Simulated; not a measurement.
# Pb2GeSe4, PBE with spin-orbit coupling: a self-consistent calculation at fixed positions

Program: an electronic-structure code (development build), plane waves with its own PAW datasets. The cell is a known structure type with other elements put in, at an estimated volume. It was generated, and needn't be a real material.

## Input

Lengths are in Å, energies in eV and positions fractional. Keys for the starting density, mixing and convergence are left out.

```yaml
crystal:
  lattice:
    - [0.0, 5.826256, 0.0]
    - [5.826256, 0.0, 0.0]
    - [2.913128, 2.913128, -5.775325]
  atoms:
    - { symbol: Pb, position: [0.75, 0.25, 0.5] }
    - { symbol: Pb, position: [0.5, 0.5, 0.0] }
    - { symbol: Ge, position: [0.25, 0.75, 0.5] }
    - { symbol: Se, position: [0.1197, 0.6891, 0.2354] }
    - { symbol: Se, position: [0.3109, 0.3551, 0.7646] }
    - { symbol: Se, position: [0.6449, 0.0755, 0.2354] }
    - { symbol: Se, position: [0.9245, 0.8803, 0.7646] }
kpoints:
  mp_grid: { grid: [4, 4, 3], shift: [0.0, 0.0, 0.5] }
magnetization:
  noncollinear: true
  spin_orbit: true
scf:
  occupations: { method: fermi_dirac, width: 0.0188 }
hamiltonian:
  pseudopotentials: { kind: paw_fr }
  xc: pbe
basis:
  ecutwfc: 420
```

## Result

- Free energy: -50062.4057 eV per cell, -7151.7722 eV per atom (its zero depends on the PAW datasets)
- Energy extrapolated to zero smearing: -50062.4043 eV per cell
- Valence electrons: 106
- k-points at the start of the run: 26
- Spin: spinor wavefunctions, with every site's spin moment under 0.01 μB

Electrons near each atom are the smooth valence density's integral over a sphere (radii in Å: Pb 1.40, Ge 1.40, Se 1.40). The spheres may overlap, only waves up to 11 Å⁻¹ are summed, and the values aren't ionic charges.

| Atom | Electrons |
|---|---|
| Pb 1 | 12.08 |
| Pb 2 | 12.13 |
| Ge 3 | 12.99 |
| Se 4 | 15.05 |
| Se 5 | 15.05 |
| Se 6 | 15.05 |
| Se 7 | 15.05 |

Long-wave Fourier components of the smooth valence density, as its integral over the cell times exp(-iG·r), in electrons:

| h k l | d, Å | Re | Im |
|---|---|---|---|
| 0 0 1 | 5.775 | -7.08 | 0.00 |
| 0 1 0 | 5.202 | -2.16 | 6.07 |
| 0 1 1 | 5.202 | -2.16 | -6.07 |
| 1 0 0 | 5.202 | -2.16 | -6.07 |
| 1 0 1 | 5.202 | -2.16 | 6.07 |
| 1 1 1 | 4.120 | -9.56 | 0.00 |
| 1 -1 0 | 4.120 | -9.56 | 0.00 |
| 1 1 0 | 3.354 | 26.9 | 43.5 |
| 1 1 2 | 3.354 | 26.9 | -43.4 |
| 1 -1 1 | 3.354 | 26.9 | 43.5 |
| 1 -1 -1 | 3.354 | 26.9 | -43.5 |
| 0 1 2 | 3.212 | -13.9 | -3.06 |
| 0 1 -1 | 3.212 | -13.9 | 3.06 |
| 1 0 2 | 3.212 | -13.9 | 3.06 |

This state isn't known to be the ground state.
